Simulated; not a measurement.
# H4PtNa2, a composed functional: a self-consistent calculation at fixed positions

Program: an electronic-structure code (development build), plane waves with its own PAW datasets. The cell is a known structure type with other elements put in, then strained and with its atoms displaced. It was generated, and needn't be a real material.

## Input

Lengths are in Å, energies in eV and positions fractional. Keys for the starting density, mixing and convergence are left out.

```yaml
crystal:
  lattice:
    - [-2.618499, 2.604147, 3.321375]
    - [2.624293, -2.556342, 3.288816]
    - [2.576596, 2.514438, -3.284326]
  atoms:
    - { symbol: H, position: [0.220486, 0.217167, 0.436759] }
    - { symbol: H, position: [0.219072, 0.79011, 0.005599] }
    - { symbol: H, position: [0.789408, 0.794481, 0.583818] }
    - { symbol: H, position: [0.771404, 0.212045, 0.991506] }
    - { symbol: Pt, position: [0.997581, 0.00942, 0.001899] }
    - { symbol: Na, position: [0.746728, 0.251709, 0.497454] }
    - { symbol: Na, position: [0.239677, 0.746526, 0.489641] }
kpoints:
  mp_grid: { grid: [5, 5, 5], shift: [0.5, 0.0, 0.0] }
magnetization:
  spin_polarized: false
scf:
  occupations: { method: fermi_dirac }
  lower_state_search: "off"
hamiltonian:
  pseudopotentials: { kind: paw }
  xc: { exchange: r2scan, correlation: pbe }
basis:
  ecutwfc: 500
```

## Result

- Free energy: -15579.0569 eV per cell, -2225.5796 eV per atom (its zero depends on the PAW datasets)
- Energy extrapolated to zero smearing: -15579.0569 eV per cell
- Valence electrons: 40
- k-points at the start of the run: 63
- Spin: not polarised

Electrons near each atom are the smooth valence density's integral over a sphere (radii in Å: H 0.66, Pt 1.40, Na 1.40). The spheres may overlap, only waves up to 11 Å⁻¹ are summed, and the values aren't ionic charges.

| Atom | Electrons |
|---|---|
| H 1 | 0.77 |
| H 2 | 0.74 |
| H 3 | 0.82 |
| H 4 | 0.77 |
| Pt 5 | 17.66 |
| Na 6 | 8.28 |
| Na 7 | 8.28 |

Long-wave Fourier components of the smooth valence density, as its integral over the cell times exp(-iG·r), in electrons:

| h k l | d, Å | Re | Im |
|---|---|---|---|
| 0 1 0 | 4.091 | 14.2 | -0.83 |
| 1 0 -1 | 4.083 | 14.4 | 0.40 |
| 1 0 0 | 4.075 | 14.6 | 0.21 |
| 0 1 -1 | 4.018 | 14.1 | -0.62 |
| 1 -1 0 | 3.678 | -1.47 | 0.39 |
| 0 0 1 | 3.618 | -1.49 | -0.61 |
| 1 1 -1 | 3.305 | 1.09 | -0.48 |
| 1 -1 -1 | 2.600 | 19.5 | 0.64 |
| 1 -1 1 | 2.559 | 19.2 | 1.56 |
| 2 0 -1 | 2.469 | 21.0 | 0.88 |
| 1 1 0 | 2.454 | 20.9 | 0.31 |
| 0 2 -1 | 2.447 | 20.8 | -1.26 |
| 1 1 -2 | 2.426 | 20.7 | -0.63 |
| 2 -1 -1 | 2.204 | 7.07 | 0.73 |

This state isn't known to be the ground state.
